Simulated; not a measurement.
# Tm4InGe4Ni2, a composed functional: a self-consistent calculation at fixed positions

Program: an electronic-structure code (development build), plane waves with its own PAW datasets. The cell is strained, with displaced atoms. It was generated, and needn't be a real material.

## Input

Lengths are in Å, energies in eV and positions fractional. Keys for the starting density, mixing and convergence are left out.

```yaml
crystal:
  lattice:
    - [0.043881, 4.15005, -0.046123]
    - [7.490905, -1.994862, -0.03883]
    - [2.22856, 0.09597, -6.472087]
  atoms:
    - { symbol: Tm, position: [0.406141, 0.813289, 0.393051] }
    - { symbol: Tm, position: [0.585219, 0.186348, 0.610544] }
    - { symbol: Tm, position: [0.338566, 0.693494, 0.93278] }
    - { symbol: Tm, position: [0.644462, 0.308593, 0.055791] }
    - { symbol: In, position: [0.006161, 0.990152, 2.4e-05] }
    - { symbol: Ge, position: [0.215635, 0.406165, 0.732349] }
    - { symbol: Ge, position: [0.80783, 0.595086, 0.27892] }
    - { symbol: Ge, position: [0.05187, 0.126297, 0.332263] }
    - { symbol: Ge, position: [0.929696, 0.862717, 0.667535] }
    - { symbol: Ni, position: [0.216245, 0.436933, 0.365775] }
    - { symbol: Ni, position: [0.775332, 0.564841, 0.638077] }
kpoints:
  mp_grid: { grid: [5, 3, 3], shift: [0.0, 0.0, 0.0] }
magnetization:
  spin_polarized: false
scf:
  occupations: { method: gaussian, width: 0.0818 }
  lower_state_search: "off"
hamiltonian:
  pseudopotentials: { kind: paw }
  xc: { exchange: { rpw86: 0.7, slater: 0.3 }, correlation: lyp }
basis:
  ecutwfc: 420
```

## Result

- Free energy: -85788.6556 eV per cell, -7798.9687 eV per atom (its zero depends on the PAW datasets)
- Energy extrapolated to zero smearing: -85788.5565 eV per cell
- Valence electrons: 197
- k-points at the start of the run: 23
- Spin: not polarised

Electrons near each atom are the smooth valence density's integral over a sphere (radii in Å: Tm 1.40, In 1.40, Ge 1.40, Ni 1.38). The spheres may overlap, only waves up to 11 Å⁻¹ are summed, and the values aren't ionic charges.

| Atom | Electrons |
|---|---|
| Tm 1 | 21.03 |
| Tm 2 | 21.03 |
| Tm 3 | 21.04 |
| Tm 4 | 21.00 |
| In 5 | 11.64 |
| Ge 6 | 13.28 |
| Ge 7 | 13.27 |
| Ge 8 | 13.25 |
| Ge 9 | 13.34 |
| Ni 10 | 17.91 |
| Ni 11 | 18.00 |

Long-wave Fourier components of the smooth valence density, as its integral over the cell times exp(-iG·r), in electrons:

| h k l | d, Å | Re | Im |
|---|---|---|---|
| 0 1 0 | 7.083 | -22.3 | 1.70 |
| 0 0 1 | 6.452 | -20.9 | 2.14 |
| 0 1 1 | 5.834 | -2.58 | -1.96 |
| 0 1 -1 | 4.133 | 2.87 | 0.26 |
| 1 0 0 | 3.995 | -9.45 | -1.46 |
| 1 -1 0 | 3.968 | -7.52 | -2.71 |
| 0 2 1 | 3.661 | -8.14 | 0.03 |
| 1 0 1 | 3.587 | -10.8 | -4.33 |
| 0 2 0 | 3.542 | -14.8 | 0.95 |
| 1 -1 -1 | 3.494 | -13.3 | -2.88 |
| 0 1 2 | 3.393 | -15.8 | -2.10 |
| 1 -1 1 | 3.276 | 9.09 | -0.54 |
| 1 0 -1 | 3.234 | 7.90 | 1.75 |
| 0 0 2 | 3.226 | 4.41 | 3.02 |

This state isn't known to be the ground state.
